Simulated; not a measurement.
# Fe2F4, B3LYP: a self-consistent calculation at fixed positions

Program: an electronic-structure code (development build), plane waves with its own PAW datasets. The cell is strained, with displaced atoms. It was generated, and needn't be a real material.

## Input

Lengths are in Å, energies in eV and positions fractional. Keys for the starting density, mixing and convergence are left out.

```yaml
crystal:
  lattice:
    - [4.880251, -0.001346, -0.032008]
    - [-0.001346, 4.798215, 0.08336]
    - [-0.022566, 0.05877, 3.312032]
  atoms:
    - { symbol: Fe, position: [0.024532, 0.93297, 0.082904], spin: 4.0 }
    - { symbol: Fe, position: [0.518029, 0.504366, 0.430748], spin: -4.0 }
    - { symbol: F, position: [0.25968, 0.33967, 0.019012], spin: 0.0 }
    - { symbol: F, position: [0.22261, 0.781901, 0.528527], spin: 0.0 }
    - { symbol: F, position: [0.702548, 0.738609, 0.022563], spin: 0.0 }
    - { symbol: F, position: [0.770456, 0.158636, 0.571101], spin: 0.0 }
kpoints:
  mp_grid: { grid: [4, 4, 5], shift: [0, 0, 0] }
magnetization:
  spin_polarized: true
scf:
  occupations: { method: methfessel_paxton, width: 0.2121 }
hamiltonian:
  pseudopotentials: { kind: paw }
  xc: b3lyp
basis:
  ecutwfc: 420
```

## Result

- Free energy: -12218.6818 eV per cell, -2036.4470 eV per atom (its zero depends on the PAW datasets)
- Energy extrapolated to zero smearing: -12218.6818 eV per cell
- Valence electrons: 60
- k-points at the start of the run: 42
- Spin: collinear
- Total spin moment of the cell: about 0.0 μB

Electrons near each atom are the smooth valence density's integral over a sphere (radii in Å: Fe 1.40, F 0.96). The spheres may overlap, only waves up to 11 Å⁻¹ are summed, and the values aren't ionic charges. The spin moments are the program's own, from other spheres that don't overlap.

| Atom | Electrons | Spin moment, μB |
|---|---|---|
| Fe 1 | 15.48 | 3.27 |
| Fe 2 | 15.25 | -3.38 |
| F 3 | 6.73 | -0.03 |
| F 4 | 6.80 | 0.03 |
| F 5 | 6.81 | 0.02 |
| F 6 | 6.72 | -0.01 |

Long-wave Fourier components of the smooth valence density, as the integral over the cell of the density times exp(-iG·r), in electrons:

| h k l | d, Å | Re | Im |
|---|---|---|---|
| 1 0 0 | 4.880 | -0.41 | -0.77 |
| 0 1 0 | 4.796 | -0.31 | 7.64 |
| 1 -1 0 | 3.421 | 22.9 | -1.69 |
| 1 1 0 | 3.420 | 24.3 | 5.22 |
| 0 0 1 | 3.310 | 0.13 | -8.85 |
| 0 1 1 | 2.770 | 15.1 | 4.71 |
| 1 0 -1 | 2.757 | 17.1 | -2.29 |
| 1 0 1 | 2.723 | 14.0 | -2.50 |
| 0 1 -1 | 2.681 | 7.80 | 1.74 |
| 2 0 0 | 2.440 | 1.35 | -7.84 |
| 1 -1 -1 | 2.421 | 18.4 | 10.3 |
| 0 2 0 | 2.398 | 3.36 | 7.94 |
| 1 1 1 | 2.397 | -17.3 | -2.19 |
| 1 1 -1 | 2.360 | -17.1 | 7.83 |

This state isn't known to be the ground state. A hybrid can settle in a wrong state on a partly filled d or f shell, so these values are doubtful.
